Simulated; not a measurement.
# In4Si4O14, r2SCAN: a self-consistent calculation at fixed positions

Program: an electronic-structure code (development build), plane waves with its own PAW datasets. The cell is strained, with displaced atoms. It was generated, and needn't be a real material.

## Input

Lengths are in Å, energies in eV and positions fractional. Keys for the starting density, mixing and convergence are left out.

```yaml
crystal:
  lattice:
    - [3.334324, 4.296792, -0.017991]
    - [3.315751, -4.282489, -0.052268]
    - [2.213027, -0.032002, -9.059868]
  atoms:
    - { symbol: In, position: [0.297171, 0.69625, 0.008935] }
    - { symbol: In, position: [0.299648, 0.688714, 0.506383] }
    - { symbol: In, position: [0.68611, 0.309759, 0.004109] }
    - { symbol: In, position: [0.682746, 0.310423, 0.502006] }
    - { symbol: Si, position: [0.210625, 0.220336, 0.297986] }
    - { symbol: Si, position: [0.228419, 0.231364, 0.793464] }
    - { symbol: Si, position: [0.786456, 0.784133, 0.203405] }
    - { symbol: Si, position: [0.785723, 0.784755, 0.699621] }
    - { symbol: O, position: [0.994045, 0.006878, 0.247816] }
    - { symbol: O, position: [0.998096, 0.995175, 0.749698] }
    - { symbol: O, position: [0.400307, 0.398442, 0.148063] }
    - { symbol: O, position: [0.379442, 0.39003, 0.634828] }
    - { symbol: O, position: [0.598719, 0.616094, 0.360391] }
    - { symbol: O, position: [0.607993, 0.616832, 0.864474] }
    - { symbol: O, position: [0.397335, 0.081357, 0.388164] }
    - { symbol: O, position: [0.378229, 0.098213, 0.882423] }
    - { symbol: O, position: [0.919047, 0.620092, 0.111952] }
    - { symbol: O, position: [0.922626, 0.59893, 0.609891] }
    - { symbol: O, position: [0.609324, 0.931759, 0.103143] }
    - { symbol: O, position: [0.61018, 0.918744, 0.605453] }
    - { symbol: O, position: [0.074394, 0.388367, 0.394754] }
    - { symbol: O, position: [0.079632, 0.388258, 0.899077] }
kpoints:
  mp_grid: { grid: [4, 4, 2], shift: [0.5, 0.5, 0.0] }
magnetization:
  spin_polarized: false
scf:
  occupations: { method: fermi_dirac }
  lower_state_search: "off"
hamiltonian:
  pseudopotentials: { kind: paw }
  xc: r2scan
basis:
  ecutwfc: 500
```

## Result

- Free energy: -32981.1730 eV per cell, -1499.1442 eV per atom (its zero depends on the PAW datasets)
- Energy extrapolated to zero smearing: -32981.1730 eV per cell
- Valence electrons: 152
- k-points at the start of the run: 16
- Spin: not polarised

Electrons near each atom are the smooth valence density's integral over a sphere (radii in Å: In 1.40, Si 1.40, O 0.95). The spheres may overlap, only waves up to 11 Å⁻¹ are summed, and the values aren't ionic charges.

| Atom | Electrons |
|---|---|
| In 1 | 11.52 |
| In 2 | 11.71 |
| In 3 | 11.63 |
| In 4 | 11.61 |
| Si 5 | 7.32 |
| Si 6 | 7.87 |
| Si 7 | 7.45 |
| Si 8 | 7.17 |
| O 9 | 6.05 |
| O 10 | 6.00 |
| O 11 | 5.94 |
| O 12 | 6.00 |
| O 13 | 5.92 |
| O 14 | 5.88 |
| O 15 | 5.86 |
| O 16 | 5.99 |
| O 17 | 5.95 |
| O 18 | 5.89 |
| O 19 | 5.87 |
| O 20 | 5.90 |
| O 21 | 5.90 |
| O 22 | 5.86 |

Long-wave Fourier components of the smooth valence density, as its integral over the cell times exp(-iG·r), in electrons:

| h k l | d, Å | Re | Im |
|---|---|---|---|
| 0 0 1 | 9.036 | -0.40 | -0.68 |
| 1 0 0 | 5.167 | -16.2 | -0.87 |
| 0 1 0 | 5.137 | -16.8 | -0.50 |
| 1 0 1 | 4.915 | 1.46 | 1.13 |
| 0 1 1 | 4.913 | 0.95 | 0.45 |
| 0 0 2 | 4.518 | 26.4 | -2.60 |
| 1 -1 0 | 4.290 | -4.15 | -0.45 |
| 1 0 -1 | 4.152 | -0.14 | -0.24 |
| 0 1 -1 | 4.122 | 0.57 | 0.14 |
| 1 -1 -1 | 3.887 | 0.02 | -1.58 |
| 1 -1 1 | 3.863 | 1.01 | -0.56 |
| 0 1 2 | 3.794 | -7.10 | 1.09 |
| 1 0 2 | 3.784 | -7.60 | -0.13 |
| 1 1 1 | 3.304 | 0.68 | -1.53 |

This state isn't known to be the ground state.
